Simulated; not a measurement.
# NiCoAlAu, PBEsol: a self-consistent calculation at fixed positions

Program: an electronic-structure code (development build), plane waves with its own PAW datasets. The cell is a known structure type with other elements put in, at an estimated volume, with no exact symmetry. It was generated, and needn't be a real material.

## Input

Lengths are in Å, energies in eV and positions fractional. Keys for the starting density, mixing and convergence are left out.

```yaml
crystal:
  lattice:
    - [3.94205221, -0.00466176, -0.07415966]
    - [-0.00953785, 3.78732726, -0.12294886]
    - [-0.08177649, 0.129432, 3.72682451]
  atoms:
    - { symbol: Ni, position: [0.003236567, 0.016641228, 0.987066022], spin: 1.87, spin_axis: [-0.74531, 0.07238, -0.66278] }
    - { symbol: Co, position: [0.993713878, 0.51435034, 0.475092069], spin: 2.81, spin_axis: [0.66496, 0.00849, -0.74683] }
    - { symbol: Al, position: [0.497712645, 0.960384959, 0.482615134] }
    - { symbol: Au, position: [0.488883604, 0.512902673, 0.005311213] }
kpoints:
  mp_grid: { grid: [5, 5, 5], shift: [0.5, 0.5, 0.0] }
magnetization:
  noncollinear: true
  spin_orbit: false
scf:
  occupations: { method: fermi_dirac }
hamiltonian:
  pseudopotentials: { kind: paw }
  xc: pbesol
basis:
  ecutwfc: 420
```

## Result

The moments were held by a constraint that the input above leaves out: spin_locking {"lock_directions": true}.

- Free energy: -24430.1636 eV per cell, -6107.5409 eV per atom (its zero depends on the PAW datasets)
- Energy extrapolated to zero smearing: -24430.0936 eV per cell
- Valence electrons: 57
- k-points at the start of the run: 63
- Spin: spinor wavefunctions
- Total spin moment of the cell: about (0.7, 0.0, -0.8) μB

Electrons near each atom are the smooth valence density's integral over a sphere (radii in Å: Ni 1.38, Co 1.39, Al 1.40, Au 1.40). The spheres may overlap, only waves up to 11 Å⁻¹ are summed, and the values aren't ionic charges. The spin moments are the program's own, under a smooth weight round each atom that overlaps its neighbours', so an atom can show some of a neighbour's spin and they needn't add up to the total.

| Atom | Electrons | Spin moment (x, y, z), μB |
|---|---|---|
| Ni 1 | 17.67 | 0.01, 0.00, -0.01 |
| Co 2 | 16.65 | 0.74, 0.01, -0.83 |
| Al 3 | 2.31 | -0.02, 0.00, 0.02 |
| Au 4 | 18.09 | 0.00, 0.00, 0.00 |

Long-wave Fourier components of the smooth valence density, as its integral over the cell times exp(-iG·r), in electrons:

| h k l | d, Å | Re | Im |
|---|---|---|---|
| 1 0 0 | 3.939 | 14.1 | -0.76 |
| 0 1 0 | 3.789 | -11.8 | 1.12 |
| 0 0 1 | 3.727 | 13.9 | -1.54 |
| 1 0 -1 | 2.764 | -9.40 | -1.08 |
| 1 -1 0 | 2.735 | 11.4 | 1.24 |
| 1 1 0 | 2.727 | 11.3 | -1.24 |
| 0 1 1 | 2.660 | 14.0 | 1.56 |
| 0 1 -1 | 2.654 | 13.4 | -4.79 |
| 1 0 1 | 2.654 | -8.90 | -1.85 |
| 1 -1 -1 | 2.237 | 30.0 | 1.29 |
| 1 1 -1 | 2.229 | 29.5 | -4.29 |
| 1 -1 1 | 2.174 | 28.6 | 5.66 |
| 1 1 1 | 2.173 | 29.2 | 0.20 |
| 2 0 0 | 1.970 | 26.3 | 1.26 |
